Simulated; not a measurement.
# Ba2Rh4S4, r2SCAN with spin-orbit coupling: a self-consistent calculation at fixed positions

Program: an electronic-structure code (development build), plane waves with its own PAW datasets. The cell is a known structure type with other elements put in, at an estimated volume. It was generated, and needn't be a real material.

## Input

Lengths are in Å, energies in eV and positions fractional. Keys for the starting density, mixing and convergence are left out.

```yaml
crystal:
  lattice:
    - [0.0, 6.175699, 0.0]
    - [6.175699, 0.0, 0.0]
    - [3.087849, 3.087849, -6.179449]
  atoms:
    - { symbol: Ba, position: [0.375, 0.625, 0.75] }
    - { symbol: Ba, position: [0.625, 0.375, 0.25] }
    - { symbol: Rh, position: [0.0, 0.5, 0.5] }
    - { symbol: Rh, position: [0.5, 0.0, 0.0] }
    - { symbol: Rh, position: [0.0, 0.0, 0.5] }
    - { symbol: Rh, position: [0.0, 0.0, 0.0] }
    - { symbol: S, position: [0.1303, 0.3803, 0.2394] }
    - { symbol: S, position: [0.3803, 0.1303, 0.7394] }
    - { symbol: S, position: [0.8697, 0.6197, 0.7606] }
    - { symbol: S, position: [0.6197, 0.8697, 0.2606] }
kpoints:
  mp_grid: { grid: [3, 3, 3], shift: [0.0, 0.0, 0.0] }
magnetization:
  noncollinear: true
  spin_orbit: true
scf:
  occupations: { method: fermi_dirac }
hamiltonian:
  pseudopotentials: { kind: paw_fr }
  xc: r2scan
basis:
  ecutwfc: 500
```

## Result

- Free energy: -41162.9606 eV per cell, -4116.2961 eV per atom (its zero depends on the PAW datasets)
- Energy extrapolated to zero smearing: -41162.7392 eV per cell
- Valence electrons: 112
- k-points at the start of the run: 6
- Spin: spinor wavefunctions, with every site's spin moment under 0.01 μB

Electrons near each atom are the smooth valence density's integral over a sphere (radii in Å: Ba 1.40, Rh 1.40, S 1.32). The spheres may overlap, only waves up to 11 Å⁻¹ are summed, and the values aren't ionic charges.

| Atom | Electrons |
|---|---|
| Ba 1 | 7.40 |
| Ba 2 | 7.40 |
| Rh 3 | 16.21 |
| Rh 4 | 16.21 |
| Rh 5 | 16.21 |
| Rh 6 | 16.21 |
| S 7 | 5.62 |
| S 8 | 5.62 |
| S 9 | 5.62 |
| S 10 | 5.62 |

Long-wave Fourier components of the smooth valence density, as its integral over the cell times exp(-iG·r), in electrons:

| h k l | d, Å | Re | Im |
|---|---|---|---|
| 0 1 0 | 5.524 | 19.1 | 0.00 |
| 0 1 1 | 5.524 | 19.1 | 0.00 |
| 1 0 0 | 5.524 | 19.1 | 0.00 |
| 1 0 1 | 5.524 | -19.1 | 0.00 |
| 1 -1 1 | 3.566 | 4.41 | 0.00 |
| 1 -1 -1 | 3.566 | -4.41 | 0.00 |
| 1 1 2 | 3.566 | 4.41 | 0.00 |
| 1 1 0 | 3.566 | -4.41 | 0.00 |
| 0 1 2 | 3.427 | 28.6 | 0.00 |
| 1 0 2 | 3.427 | 28.6 | 0.00 |
| 0 1 -1 | 3.427 | 28.6 | 0.00 |
| 1 0 -1 | 3.427 | -28.6 | 0.00 |
| 0 0 2 | 3.090 | 25.6 | 0.00 |
| 0 2 1 | 3.088 | 18.1 | 0.00 |

A later search on this cell and these settings reached a lower state, so the state above isn't the ground state.
